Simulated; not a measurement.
# Ba2Ag2Bi2, revPBE: a self-consistent calculation at fixed positions

Program: an electronic-structure code (development build), plane waves with its own PAW datasets. The cell matches entry 2200912 of the Crystallography Open Database, at 1.029 times its volume per atom.

## Input

Lengths are in Å, energies in eV and positions fractional. Keys for the starting density, mixing and convergence are left out.

```yaml
crystal:
  lattice:
    - [4.989191, 0.0, 0.0]
    - [-2.494596, 4.320769, 0.0]
    - [0.0, 0.0, 9.211677]
  atoms:
    - { symbol: Ba, position: [0.0, 0.0, 0.0] }
    - { symbol: Ba, position: [0.0, 0.0, 0.5] }
    - { symbol: Ag, position: [0.3333, 0.6667, 0.25] }
    - { symbol: Ag, position: [0.6666, 0.3333, 0.75] }
    - { symbol: Bi, position: [0.3333, 0.6667, 0.75] }
    - { symbol: Bi, position: [0.6666, 0.3333, 0.25] }
kpoints:
  mp_grid: { grid: [4, 4, 2], shift: [0.0, 0.0, 0.0] }
magnetization:
  spin_polarized: false
scf:
  occupations: { method: fermi_dirac }
  lower_state_search: "off"
hamiltonian:
  pseudopotentials: { kind: paw }
  xc: revpbe
basis:
  ecutwfc: 420
```

## Result

- Free energy: -51924.4921 eV per cell, -8654.0820 eV per atom (its zero depends on the PAW datasets)
- Energy extrapolated to zero smearing: -51924.4793 eV per cell
- Valence electrons: 88
- k-points at the start of the run: 14
- Spin: not polarised

Electrons near each atom are the smooth valence density's integral over a sphere (radii in Å: Ba 1.40, Ag 1.40, Bi 1.40). The spheres may overlap, only waves up to 11 Å⁻¹ are summed, and the values aren't ionic charges.

| Atom | Electrons |
|---|---|
| Ba 1 | 7.36 |
| Ba 2 | 7.36 |
| Ag 3 | 18.04 |
| Ag 4 | 18.04 |
| Bi 5 | 12.97 |
| Bi 6 | 12.97 |

Long-wave Fourier components of the smooth valence density, as its integral over the cell times exp(-iG·r), in electrons:

| h k l | d, Å | Re | Im |
|---|---|---|---|
| 0 0 2 | 4.606 | -42.0 | 0.00 |
| 0 1 0 | 4.321 | -15.1 | 0.00 |
| 1 0 0 | 4.321 | -15.1 | -0.01 |
| 1 -1 0 | 4.321 | -15.1 | -0.01 |
| 0 1 1 | 3.912 | 8.07 | 0.00 |
| 0 1 -1 | 3.912 | -8.07 | 0.00 |
| 1 0 1 | 3.912 | -8.07 | 0.00 |
| 1 0 -1 | 3.912 | 8.07 | 0.00 |
| 1 -1 1 | 3.912 | 8.07 | 0.00 |
| 1 -1 -1 | 3.912 | -8.07 | 0.00 |
| 0 1 2 | 3.151 | 28.8 | 0.00 |
| 0 1 -2 | 3.151 | 28.8 | 0.00 |
| 1 0 2 | 3.151 | 28.8 | 0.01 |
| 1 0 -2 | 3.151 | 28.8 | 0.01 |

This state isn't known to be the ground state.
